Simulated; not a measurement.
# Ti2O12Mn2, PBE +U: a self-consistent calculation at fixed positions

Program: an electronic-structure code (development build), plane waves with its own PAW datasets. The cell is a known structure type with other elements put in, at an estimated volume. It was generated, and needn't be a real material.

## Input

Lengths are in Å, energies in eV and positions fractional. Keys for the starting density, mixing and convergence are left out.

```yaml
crystal:
  lattice:
    - [0.0, 3.80344333, 3.80344333]
    - [3.80344333, 0.0, 3.80344333]
    - [7.60688665, 7.60688665, 0.0]
  atoms:
    - { symbol: Ti, position: [0.5, 0.5, 0.25], spin: 1.0 }
    - { symbol: Ti, position: [0.5, 0.5, 0.75], spin: -1.0 }
    - { symbol: O, position: [0.24318, 0.24318, 0.37841] }
    - { symbol: O, position: [0.24318, 0.24318, 0.87841] }
    - { symbol: O, position: [0.75682, 0.75682, 0.12159] }
    - { symbol: O, position: [0.75682, 0.75682, 0.62159] }
    - { symbol: O, position: [0.75682, 0.24318, 0.12159] }
    - { symbol: O, position: [0.75682, 0.24318, 0.62159] }
    - { symbol: O, position: [0.24318, 0.75682, 0.37841] }
    - { symbol: O, position: [0.24318, 0.75682, 0.87841] }
    - { symbol: O, position: [0.24318, 0.75682, 0.12159] }
    - { symbol: O, position: [0.24318, 0.75682, 0.62159] }
    - { symbol: O, position: [0.75682, 0.24318, 0.37841] }
    - { symbol: O, position: [0.75682, 0.24318, 0.87841] }
    - { symbol: Mn, position: [0.0, 0.0, 0.0], spin: 4.5 }
    - { symbol: Mn, position: [0.0, 0.0, 0.5], spin: -4.5 }
kpoints:
  mp_grid: { grid: [4, 4, 2], shift: [0.0, 0.0, 0.5] }
magnetization:
  spin_polarized: true
scf:
  occupations: { method: cold, width: 0.0559 }
hamiltonian:
  pseudopotentials: { kind: paw }
  xc: pbe
  hubbard:
    projectors: all-electron-ortho-atomic
    sites:
      - { species: Mn, l: d, u_eff: 2.88 }
      - { species: Ti, l: d, u_eff: 2.01 }
basis:
  ecutwfc: 420
```

## Result

- Free energy: -19587.9578 eV per cell, -1224.2474 eV per atom (its zero depends on the PAW datasets)
- Energy extrapolated to zero smearing: -19587.9549 eV per cell
- Valence electrons: 126
- k-points at the start of the run: 5
- Spin: collinear
- Total spin moment of the cell: about 2.0 μB

Electrons near each atom are the smooth valence density's integral over a sphere (radii in Å: Ti 1.40, O 0.95, Mn 1.40). The spheres may overlap, only waves up to 11 Å⁻¹ are summed, and the values aren't ionic charges. The spin moments are the program's own, from other spheres that don't overlap.

| Atom | Electrons | Spin moment, μB |
|---|---|---|
| Ti 1 | 11.81 | -0.16 |
| Ti 2 | 11.81 | -0.16 |
| O 3 | 5.53 | 0.55 |
| O 4 | 5.53 | 0.55 |
| O 5 | 5.53 | 0.55 |
| O 6 | 5.53 | 0.55 |
| O 7 | 5.53 | 0.55 |
| O 8 | 5.53 | 0.55 |
| O 9 | 5.53 | 0.55 |
| O 10 | 5.53 | 0.55 |
| O 11 | 5.53 | 0.55 |
| O 12 | 5.53 | 0.55 |
| O 13 | 5.53 | 0.55 |
| O 14 | 5.53 | 0.55 |
| Mn 15 | 16.22 | -2.20 |
| Mn 16 | 16.22 | -2.20 |

Long-wave Fourier components of the smooth valence density, as its integral over the cell times exp(-iG·r), in electrons:

| h k l | d, Å | Re | Im |
|---|---|---|---|
| 1 1 2 | 4.392 | 8.88 | 0.00 |
| 1 0 0 | 4.392 | 8.88 | 0.00 |
| 0 1 0 | 4.392 | 8.88 | 0.00 |
| 0 0 2 | 4.392 | 8.88 | 0.00 |
| 1 0 2 | 3.803 | 59.1 | 0.00 |
| 1 1 0 | 3.803 | 59.1 | 0.00 |
| 0 1 2 | 3.803 | 59.1 | 0.00 |
| 2 1 2 | 2.689 | 15.8 | 0.00 |
| 1 2 2 | 2.689 | 15.8 | 0.00 |
| 1 -1 0 | 2.689 | 15.8 | 0.00 |
| 0 1 -2 | 2.689 | 15.8 | 0.00 |
| 1 0 -2 | 2.689 | 15.8 | 0.00 |
| 1 1 4 | 2.689 | 15.8 | 0.00 |
| 2 0 2 | 2.294 | 5.03 | 0.00 |

This state isn't known to be the ground state.
